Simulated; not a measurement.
# O4Ag2Cu2, r2SCAN: a self-consistent calculation at fixed positions

Program: an electronic-structure code (development build), plane waves with its own PAW datasets. The cell matches entry 1509289 of the Crystallography Open Database, at 1.023 times its volume per atom.

## Input

Lengths are in Å, energies in eV and positions fractional. Keys for the starting density, mixing and convergence are left out.

```yaml
crystal:
  lattice:
    - [4.88831647, 1.41510713, -5.62836591]
    - [3.06096014, -1.41510713, 0.0]
    - [1.23360382, 1.41510713, 5.62836591]
  atoms:
    - { symbol: O, position: [0.22335, 0.1457, 0.92235] }
    - { symbol: O, position: [0.72335, 0.1457, 0.42235] }
    - { symbol: O, position: [0.27665, 0.8543, 0.57765] }
    - { symbol: O, position: [0.77665, 0.8543, 0.07765] }
    - { symbol: Ag, position: [0.0, 0.0, 0.0] }
    - { symbol: Ag, position: [0.5, 0.0, 0.5] }
    - { symbol: Cu, position: [0.0, 0.5, 0.5] }
    - { symbol: Cu, position: [0.5, 0.5, 0.0] }
kpoints:
  mp_grid: { grid: [4, 7, 4], shift: [0.5, 0.0, 0.0] }
magnetization:
  spin_polarized: false
scf:
  occupations: { method: fermi_dirac }
hamiltonian:
  pseudopotentials: { kind: paw }
  xc: r2scan
basis:
  ecutwfc: 500
```

## Result

- Free energy: -30738.0857 eV per cell, -3842.2607 eV per atom (its zero depends on the PAW datasets)
- Energy extrapolated to zero smearing: -30738.0572 eV per cell
- Valence electrons: 100
- k-points at the start of the run: 56
- Spin: not polarised

Electrons near each atom are the smooth valence density's integral over a sphere (radii in Å: O 0.95, Ag 1.40, Cu 1.40). The spheres may overlap, only waves up to 11 Å⁻¹ are summed, and the values aren't ionic charges.

| Atom | Electrons |
|---|---|
| O 1 | 5.62 |
| O 2 | 5.62 |
| O 3 | 5.62 |
| O 4 | 5.62 |
| Ag 5 | 17.94 |
| Ag 6 | 17.94 |
| Cu 7 | 19.42 |
| Cu 8 | 19.42 |

Long-wave Fourier components of the smooth valence density, as its integral over the cell times exp(-iG·r), in electrons:

| h k l | d, Å | Re | Im |
|---|---|---|---|
| 1 0 -1 | 5.628 | -8.25 | 0.00 |
| 2 1 0 | 2.990 | -18.2 | 0.00 |
| 1 1 1 | 2.911 | 48.6 | 0.00 |
| 2 0 -2 | 2.814 | 38.5 | 0.00 |
| 1 0 1 | 2.546 | 5.02 | 0.00 |
| 0 1 0 | 2.546 | 5.02 | 0.00 |
| 2 0 0 | 2.447 | 33.0 | 0.00 |
| 1 1 -1 | 2.447 | 33.0 | 0.00 |
| 3 1 -1 | 2.433 | 58.9 | 0.00 |
| 0 1 2 | 2.311 | 9.17 | 0.00 |
| 0 0 2 | 2.210 | 51.3 | 0.00 |
| 1 -1 -1 | 2.210 | 51.3 | 0.00 |
| 3 0 -1 | 2.029 | -5.89 | 0.00 |
| 2 1 -2 | 2.029 | -5.89 | 0.00 |

This state isn't known to be the ground state.
